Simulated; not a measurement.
# Mn12Dy, PBE: a self-consistent calculation at fixed positions

Program: an electronic-structure code (development build), plane waves with its own PAW datasets. The cell is strained, with displaced atoms. It was generated, and needn't be a real material.

## Input

Lengths are in Å, energies in eV and positions fractional. Keys for the starting density, mixing and convergence are left out.

```yaml
crystal:
  lattice:
    - [0.002548, -0.014755, 4.883094]
    - [4.402781, -4.423493, 2.457305]
    - [4.334864, 4.358125, -2.452665]
  atoms:
    - { symbol: Mn, position: [0.496414, 0.800735, 0.792518] }
    - { symbol: Mn, position: [0.359768, 0.234025, 0.781073] }
    - { symbol: Mn, position: [0.511908, 0.255747, 0.224644] }
    - { symbol: Mn, position: [0.779475, 0.759199, 0.244231] }
    - { symbol: Mn, position: [0.48089, 0.968498, 0.492655] }
    - { symbol: Mn, position: [0.52611, 0.489779, 0.017382] }
    - { symbol: Mn, position: [0.97112, 0.010659, 0.522459] }
    - { symbol: Mn, position: [0.98294, 0.491034, 0.99015] }
    - { symbol: Dy, position: [0.044438, 0.985425, 0.051127] }
    - { symbol: Mn, position: [0.970622, 0.386409, 0.32505] }
    - { symbol: Mn, position: [0.392255, 0.641521, 0.364113] }
    - { symbol: Mn, position: [0.03742, 0.632544, 0.669796] }
    - { symbol: Mn, position: [0.722946, 0.35773, 0.674324] }
kpoints:
  mp_grid: { grid: [4, 3, 3], shift: [0.5, 0.0, 0.5] }
magnetization:
  spin_polarized: false
scf:
  occupations: { method: fermi_dirac }
  lower_state_search: "off"
hamiltonian:
  pseudopotentials: { kind: paw }
  xc: pbe
basis:
  ecutwfc: 420
```

## Result

- Free energy: -57382.9481 eV per cell, -4414.0729 eV per atom (its zero depends on the PAW datasets)
- Energy extrapolated to zero smearing: -57382.2394 eV per cell
- Valence electrons: 200
- k-points at the start of the run: 18
- Spin: not polarised

Electrons near each atom are the smooth valence density's integral over a sphere (radii in Å: Mn 1.40, Dy 1.40). The spheres may overlap, only waves up to 11 Å⁻¹ are summed, and the values aren't ionic charges.

| Atom | Electrons |
|---|---|
| Mn 1 | 14.56 |
| Mn 2 | 14.61 |
| Mn 3 | 14.68 |
| Mn 4 | 14.73 |
| Mn 5 | 14.79 |
| Mn 6 | 15.17 |
| Mn 7 | 14.69 |
| Mn 8 | 15.02 |
| Dy 9 | 17.93 |
| Mn 10 | 14.69 |
| Mn 11 | 14.59 |
| Mn 12 | 14.46 |
| Mn 13 | 14.59 |

Long-wave Fourier components of the smooth valence density, as its integral over the cell times exp(-iG·r), in electrons:

| h k l | d, Å | Re | Im |
|---|---|---|---|
| 0 1 0 | 6.235 | -13.4 | 2.23 |
| 0 0 1 | 6.143 | -2.32 | -3.84 |
| 0 1 -1 | 4.383 | -18.4 | -6.84 |
| 0 1 1 | 4.369 | -14.1 | -3.64 |
| 1 1 -1 | 4.277 | 0.70 | 5.80 |
| 1 1 0 | 4.264 | 0.62 | -5.75 |
| 1 0 -1 | 4.261 | -5.13 | 2.06 |
| 1 0 0 | 4.255 | -2.90 | 6.90 |
| 0 2 0 | 3.118 | 10.2 | 13.8 |
| 1 2 -1 | 3.076 | 11.8 | 3.57 |
| 0 0 2 | 3.071 | -7.12 | -3.88 |
| 1 2 0 | 3.069 | 16.5 | -5.70 |
| 1 -1 0 | 3.058 | 0.57 | -11.6 |
| 1 -1 -1 | 3.058 | 14.9 | 1.38 |

This state isn't known to be the ground state.
